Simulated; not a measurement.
# Co2V4O8, r2SCAN: a self-consistent calculation at fixed positions

Program: an electronic-structure code (development build), plane waves with its own PAW datasets. The cell is a known structure type with other elements put in, at an estimated volume. It was generated, and needn't be a real material.

## Input

Lengths are in Å, energies in eV and positions fractional. Keys for the starting density, mixing and convergence are left out.

```yaml
crystal:
  lattice:
    - [0.0, 4.01590993, 4.01590993]
    - [4.01590993, 0.0, 4.01590993]
    - [4.01590993, 4.01590993, 0.0]
  atoms:
    - { symbol: Co, position: [0.0, 0.0, 0.0] }
    - { symbol: Co, position: [0.25, 0.25, 0.25] }
    - { symbol: V, position: [0.625, 0.625, 0.625] }
    - { symbol: V, position: [0.125, 0.625, 0.625] }
    - { symbol: V, position: [0.625, 0.625, 0.125] }
    - { symbol: V, position: [0.625, 0.125, 0.625] }
    - { symbol: O, position: [0.376, 0.376, 0.376] }
    - { symbol: O, position: [0.378, 0.874, 0.874] }
    - { symbol: O, position: [0.376, 0.376, 0.872] }
    - { symbol: O, position: [0.874, 0.378, 0.874] }
    - { symbol: O, position: [0.872, 0.376, 0.376] }
    - { symbol: O, position: [0.874, 0.874, 0.874] }
    - { symbol: O, position: [0.376, 0.872, 0.376] }
    - { symbol: O, position: [0.874, 0.874, 0.378] }
kpoints:
  mp_grid: { grid: [4, 4, 4], shift: [0.0, 0.0, 0.0] }
magnetization:
  spin_polarized: false
scf:
  occupations: { method: fermi_dirac, width: 0.0141 }
  lower_state_search: "off"
hamiltonian:
  pseudopotentials: { kind: paw }
  xc: r2scan
basis:
  ecutwfc: 500
```

## Result

- Free energy: -26484.4908 eV per cell, -1891.7493 eV per atom (its zero depends on the PAW datasets)
- Energy extrapolated to zero smearing: -26484.4831 eV per cell
- Valence electrons: 134
- k-points at the start of the run: 8
- Spin: not polarised

Electrons near each atom are the smooth valence density's integral over a sphere (radii in Å: Co 1.39, V 1.40, O 0.95). The spheres may overlap, only waves up to 11 Å⁻¹ are summed, and the values aren't ionic charges.

| Atom | Electrons |
|---|---|
| Co 1 | 18.56 |
| Co 2 | 18.56 |
| V 3 | 13.06 |
| V 4 | 13.06 |
| V 5 | 13.06 |
| V 6 | 13.06 |
| O 7 | 5.87 |
| O 8 | 5.87 |
| O 9 | 5.87 |
| O 10 | 5.87 |
| O 11 | 5.87 |
| O 12 | 5.87 |
| O 13 | 5.87 |
| O 14 | 5.87 |

Long-wave Fourier components of the smooth valence density, as its integral over the cell times exp(-iG·r), in electrons:

| h k l | d, Å | Re | Im |
|---|---|---|---|
| 0 0 1 | 4.637 | -0.37 | 0.37 |
| 0 1 0 | 4.637 | -0.37 | 0.37 |
| 1 0 0 | 4.637 | -0.37 | 0.37 |
| 1 1 1 | 4.637 | -0.37 | -0.37 |
| 0 1 -1 | 2.840 | 24.4 | 0.00 |
| 1 0 -1 | 2.840 | 24.4 | 0.00 |
| 1 1 2 | 2.840 | 24.4 | 0.00 |
| 1 2 1 | 2.840 | 24.4 | 0.00 |
| 1 -1 0 | 2.840 | 24.4 | 0.00 |
| 2 1 1 | 2.840 | 24.4 | 0.00 |
| 0 1 2 | 2.422 | 20.9 | 20.9 |
| 0 2 1 | 2.422 | 20.9 | 20.9 |
| 1 0 2 | 2.422 | 20.9 | 20.9 |
| 1 1 -1 | 2.422 | 20.9 | -20.9 |

This state isn't known to be the ground state.
